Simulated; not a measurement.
# Al2Dy, PBE with spin-orbit coupling: a self-consistent calculation at fixed positions

Program: an electronic-structure code (development build), plane waves with its own PAW datasets. The cell is a known structure type with other elements put in, at an estimated volume. It was generated, and needn't be a real material.

## Input

Lengths are in Å, energies in eV and positions fractional. Keys for the starting density, mixing and convergence are left out.

```yaml
crystal:
  lattice:
    - [4.323207, 0.0, 0.0]
    - [-2.161604, 3.744008, 0.0]
    - [0.0, 0.0, 4.100544]
  atoms:
    - { symbol: Al, position: [0.3333, 0.6667, 0.5] }
    - { symbol: Al, position: [0.6666, 0.3333, 0.5] }
    - { symbol: Dy, position: [0.0, 0.0, 0.0], spin: 5, spin_axis: [1.0, 0.0, 0.0] }
kpoints:
  mp_grid: { grid: [5, 5, 5], shift: [0.0, 0.0, 0.0] }
magnetization:
  noncollinear: true
  spin_orbit: true
scf:
  occupations: { method: fermi_dirac }
hamiltonian:
  pseudopotentials: { kind: paw_fr }
  xc: pbe
basis:
  ecutwfc: 420
```

## Result

- Free energy: -11693.6183 eV per cell, -3897.8728 eV per atom (its zero depends on the PAW datasets)
- Energy extrapolated to zero smearing: -11693.5244 eV per cell
- Valence electrons: 26
- k-points at the start of the run: 125 (the crystal's symmetry wasn't imposed)
- Spin: spinor wavefunctions
- Total spin moment of the cell: about (4.6, 0.0, 0.0) μB

Electrons near each atom are the smooth valence density's integral over a sphere (radii in Å: Al 1.40, Dy 1.40). The spheres may overlap, only waves up to 11 Å⁻¹ are summed, and the values aren't ionic charges. The spin moments are the program's own, under a smooth weight round each atom that overlaps its neighbours', so an atom can show some of a neighbour's spin and they needn't add up to the total.

| Atom | Electrons | Spin moment (x, y, z), μB |
|---|---|---|
| Al 1 | 2.26 | -0.01, 0.00, 0.00 |
| Al 2 | 2.26 | -0.01, 0.00, 0.00 |
| Dy 3 | 17.75 | 4.42, 0.00, 0.00 |

Long-wave Fourier components of the smooth valence density, as its integral over the cell times exp(-iG·r), in electrons:

| h k l | d, Å | Re | Im |
|---|---|---|---|
| 0 0 1 | 4.101 | 12.5 | 0.00 |
| 0 1 0 | 3.744 | 13.3 | 0.00 |
| 1 -1 0 | 3.744 | 13.3 | 0.00 |
| 1 0 0 | 3.744 | 13.3 | 0.00 |
| 0 1 1 | 2.765 | 12.1 | 0.00 |
| 0 1 -1 | 2.765 | 12.1 | 0.00 |
| 1 -1 1 | 2.765 | 12.1 | 0.00 |
| 1 -1 -1 | 2.765 | 12.1 | 0.00 |
| 1 0 1 | 2.765 | 12.1 | 0.00 |
| 1 0 -1 | 2.765 | 12.1 | 0.00 |
| 1 -2 0 | 2.162 | 9.22 | 0.00 |
| 1 1 0 | 2.162 | 9.22 | 0.00 |
| 2 -1 0 | 2.162 | 9.22 | 0.00 |
| 0 0 2 | 2.050 | 8.80 | 0.00 |

This state isn't known to be the ground state. An open f shell has many self-consistent states, and a run often ends in a higher one.
